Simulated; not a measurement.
# Cu2P2, PBEsol +U: a self-consistent calculation at fixed positions

Program: an electronic-structure code (development build), plane waves with its own PAW datasets. The cell is a known structure type with other elements put in, at an estimated volume. It was generated, and needn't be a real material.

## Input

Lengths are in Å, energies in eV and positions fractional. Keys for the starting density, mixing and convergence are left out.

```yaml
crystal:
  lattice:
    - [2.47981506, 2.47981506, 0.0]
    - [-2.47981506, 2.47981506, 0.0]
    - [0.0, 0.0, 4.95963013]
  atoms:
    - { symbol: Cu, position: [0.0, 0.0, 0.0], spin: 2.0 }
    - { symbol: Cu, position: [0.5, 0.5, 0.5], spin: 2.0 }
    - { symbol: P, position: [0.0, 0.0, 0.5] }
    - { symbol: P, position: [0.5, 0.5, 0.0] }
kpoints:
  mp_grid: { grid: [5, 5, 4], shift: [0.5, 0.5, 0.5] }
magnetization:
  spin_polarized: true
scf:
  occupations: { method: fermi_dirac, width: 0.0752 }
hamiltonian:
  pseudopotentials: { kind: paw }
  xc: pbesol
  hubbard:
    projectors: all-electron-ortho-atomic
    sites: [{ species: Cu, l: d, u_eff: 1.97 }]
basis:
  ecutwfc: 420
```

## Result

- Free energy: -14656.1492 eV per cell, -3664.0373 eV per atom (its zero depends on the PAW datasets)
- Energy extrapolated to zero smearing: -14656.1297 eV per cell
- Valence electrons: 48
- k-points at the start of the run: 12
- Spin: collinear, with every site's spin moment under 0.01 μB

Electrons near each atom are the smooth valence density's integral over a sphere (radii in Å: Cu 1.40, P 1.39). The spheres may overlap, only waves up to 11 Å⁻¹ are summed, and the values aren't ionic charges.

| Atom | Electrons |
|---|---|
| Cu 1 | 18.69 |
| Cu 2 | 18.69 |
| P 3 | 4.32 |
| P 4 | 4.32 |

Long-wave Fourier components of the smooth valence density, as its integral over the cell times exp(-iG·r), in electrons:

| h k l | d, Å | Re | Im |
|---|---|---|---|
| 0 1 1 | 2.863 | 25.4 | 0.00 |
| 0 1 -1 | 2.863 | 25.4 | 0.00 |
| 1 0 1 | 2.863 | 25.4 | 0.00 |
| 1 0 -1 | 2.863 | 25.4 | 0.00 |
| 0 0 2 | 2.480 | 28.2 | 0.00 |
| 1 1 0 | 2.480 | 28.2 | 0.00 |
| 1 -1 0 | 2.480 | 28.2 | 0.00 |
| 1 1 2 | 1.754 | 20.3 | 0.00 |
| 1 1 -2 | 1.754 | 20.3 | 0.00 |
| 1 -1 2 | 1.754 | 20.3 | 0.00 |
| 1 -1 -2 | 1.754 | 20.3 | 0.00 |
| 0 2 0 | 1.754 | 20.3 | 0.00 |
| 2 0 0 | 1.754 | 20.3 | 0.00 |
| 0 1 3 | 1.495 | 17.5 | 0.00 |

This state isn't known to be the ground state.
